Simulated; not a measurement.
# Cu2Ag2Te2, a composed functional: a self-consistent calculation at fixed positions

Program: an electronic-structure code (development build), plane waves with its own PAW datasets. The cell is a known structure type with other elements put in, then strained and with its atoms displaced. It was generated, and needn't be a real material.

## Input

Lengths are in Å, energies in eV and positions fractional. Keys for the starting density, mixing and convergence are left out.

```yaml
crystal:
  lattice:
    - [4.186275, -0.001276, 0.033964]
    - [-0.001265, 4.234887, 0.158427]
    - [0.052208, 0.24562, 6.372218]
  atoms:
    - { symbol: Cu, position: [0.22865, 0.744765, 0.118916], spin: 1.0 }
    - { symbol: Cu, position: [0.765213, 0.241502, 0.895385], spin: 1.0 }
    - { symbol: Ag, position: [0.262962, 0.261038, 0.463536], spin: 0.0 }
    - { symbol: Ag, position: [0.762766, 0.79953, 0.577065], spin: 0.0 }
    - { symbol: Te, position: [0.264623, 0.220463, 0.894174], spin: 0.0 }
    - { symbol: Te, position: [0.732365, 0.76019, 0.135346], spin: 0.0 }
kpoints:
  mp_grid: { grid: [3, 3, 2], shift: [0, 0, 0] }
magnetization:
  spin_polarized: true
scf:
  occupations: { method: gaussian, width: 0.2581 }
hamiltonian:
  pseudopotentials: { kind: paw }
  xc:
    exchange: pbe
    correlation: pbe
    exx: { coeff: 0.264, omega: 0.124 }
basis:
  ecutwfc: 420
```

## Result

The hybrid ran on the mesh above. Its free energy and density were then corrected to a 4×4×3 mesh, by adding the change that a PBE run showed between the two meshes.

- Free energy: -42398.5359 eV per cell, -7066.4226 eV per atom (its zero depends on the PAW datasets)
- Valence electrons: 108
- k-points at the start of the run: 10
- Spin: collinear
- Total spin moment of the cell: about -0.3 μB

Electrons near each atom are the smooth valence density's integral over a sphere (radii in Å: Cu 1.40, Ag 1.40, Te 1.40). The spheres may overlap, only waves up to 11 Å⁻¹ are summed, and the values aren't ionic charges. The spin moments are the program's own, from other spheres that don't overlap.

| Atom | Electrons | Spin moment, μB |
|---|---|---|
| Cu 1 | 19.74 | -0.04 |
| Cu 2 | 19.70 | -0.04 |
| Ag 3 | 17.93 | -0.02 |
| Ag 4 | 17.95 | -0.01 |
| Te 5 | 14.88 | -0.03 |
| Te 6 | 14.83 | -0.03 |

Long-wave Fourier components of the smooth valence density, as the integral over the cell of the density times exp(-iG·r), in electrons:

| h k l | d, Å | Re | Im |
|---|---|---|---|
| 0 0 1 | 6.358 | 15.3 | 1.00 |
| 0 1 0 | 4.226 | 6.93 | -0.51 |
| 1 0 0 | 4.186 | 1.36 | 0.06 |
| 0 1 1 | 3.649 | 25.0 | 3.53 |
| 1 0 1 | 3.523 | -13.8 | 1.37 |
| 1 0 -1 | 3.470 | 16.3 | 0.27 |
| 0 1 -1 | 3.402 | -25.3 | -4.01 |
| 0 0 2 | 3.179 | 25.3 | -5.69 |
| 1 -1 0 | 2.976 | 14.0 | 2.50 |
| 1 1 0 | 2.971 | -13.7 | 7.19 |
| 1 1 1 | 2.762 | 30.4 | -7.52 |
| 1 -1 -1 | 2.740 | -29.8 | -4.94 |
| 1 -1 1 | 2.653 | -31.0 | -0.08 |
| 0 1 2 | 2.638 | 58.8 | -10.6 |

This state isn't known to be the ground state. The atoms' spin moments are those before the correction to the finer mesh.
